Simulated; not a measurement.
# Mo6NaSe8, r2SCAN: a self-consistent calculation at fixed positions

Program: an electronic-structure code (development build), plane waves with its own PAW datasets. The cell is a slab in vacuum. It was generated, and needn't be a real material.

## Input

Lengths are in Å, energies in eV and positions fractional. Keys for the starting density, mixing and convergence are left out.

```yaml
crystal:
  lattice:
    - [6.842071, 0.0, 0.0]
    - [-0.104017, 6.846751, 0.0]
    - [0.0, 0.0, 23.05139797]
  atoms:
    - { symbol: Mo, position: [0.422224, 0.579636, 0.47218105] }
    - { symbol: Mo, position: [0.211188, 0.439607, 0.56356481] }
    - { symbol: Mo, position: [0.558748, 0.223238, 0.52934318] }
    - { symbol: Mo, position: [0.548727, 0.430706, 0.62669754] }
    - { symbol: Mo, position: [0.79155, 0.544393, 0.52367085] }
    - { symbol: Mo, position: [0.459686, 0.766957, 0.57196162] }
    - { symbol: Na, position: [0.982627, 0.978317, 0.4010083] }
    - { symbol: Se, position: [0.746166, 0.39232, 0.43892205] }
    - { symbol: Se, position: [0.136689, 0.752902, 0.51466606] }
    - { symbol: Se, position: [0.387038, 0.128995, 0.62698298] }
    - { symbol: Se, position: [0.226443, 0.61781, 0.36874119] }
    - { symbol: Se, position: [0.886955, 0.254236, 0.5745912] }
    - { symbol: Se, position: [0.60344, 0.84631, 0.4754707] }
    - { symbol: Se, position: [0.224188, 0.246373, 0.46494382] }
    - { symbol: Se, position: [0.7819, 0.773258, 0.63125881] }
kpoints:
  mp_grid: { grid: [3, 3, 1], shift: [0.5, 0.5, 0.0] }
magnetization:
  spin_polarized: false
scf:
  occupations: { method: fermi_dirac }
  lower_state_search: "off"
hamiltonian:
  pseudopotentials: { kind: paw }
  xc: r2scan
efield:
  axis: 3
  dipole_correction: true
basis:
  ecutwfc: 500
```

## Result

- Free energy: -75120.7650 eV per cell, -5008.0510 eV per atom (its zero depends on the PAW datasets)
- Energy extrapolated to zero smearing: -75120.5699 eV per cell
- Valence electrons: 221
- k-points at the start of the run: 5
- Spin: not polarised

Electrons near each atom are the smooth valence density's integral over a sphere (radii in Å: Mo 1.40, Na 1.40, Se 1.40). The spheres may overlap, only waves up to 11 Å⁻¹ are summed, and the values aren't ionic charges.

| Atom | Electrons |
|---|---|
| Mo 1 | 13.02 |
| Mo 2 | 12.69 |
| Mo 3 | 12.67 |
| Mo 4 | 12.66 |
| Mo 5 | 12.91 |
| Mo 6 | 12.70 |
| Na 7 | 8.15 |
| Se 8 | 15.28 |
| Se 9 | 15.26 |
| Se 10 | 15.22 |
| Se 11 | 14.79 |
| Se 12 | 15.28 |
| Se 13 | 15.48 |
| Se 14 | 15.02 |
| Se 15 | 14.94 |

Long-wave Fourier components of the smooth valence density, as its integral over the cell times exp(-iG·r), in electrons:

| h k l | d, Å | Re | Im |
|---|---|---|---|
| 0 0 1 | 23.051 | -192 | 26.4 |
| 0 0 2 | 11.526 | 119 | -38.1 |
| 0 0 3 | 7.684 | -42.3 | 30.0 |
| 0 1 0 | 6.847 | -35.3 | 2.96 |
| 1 0 0 | 6.841 | -26.6 | -2.22 |
| 0 1 1 | 6.563 | 39.6 | 2.71 |
| 0 1 -1 | 6.563 | 23.4 | -5.01 |
| 1 0 1 | 6.559 | 8.62 | -15.5 |
| 1 0 -1 | 6.559 | 36.3 | 17.8 |
| 0 1 2 | 5.886 | -33.4 | -5.56 |
| 0 1 -2 | 5.886 | -11.3 | 1.41 |
| 1 0 2 | 5.883 | 3.99 | 22.9 |
| 1 0 -2 | 5.883 | -30.0 | -21.1 |
| 0 0 4 | 5.763 | -6.03 | -9.26 |

This state isn't known to be the ground state.
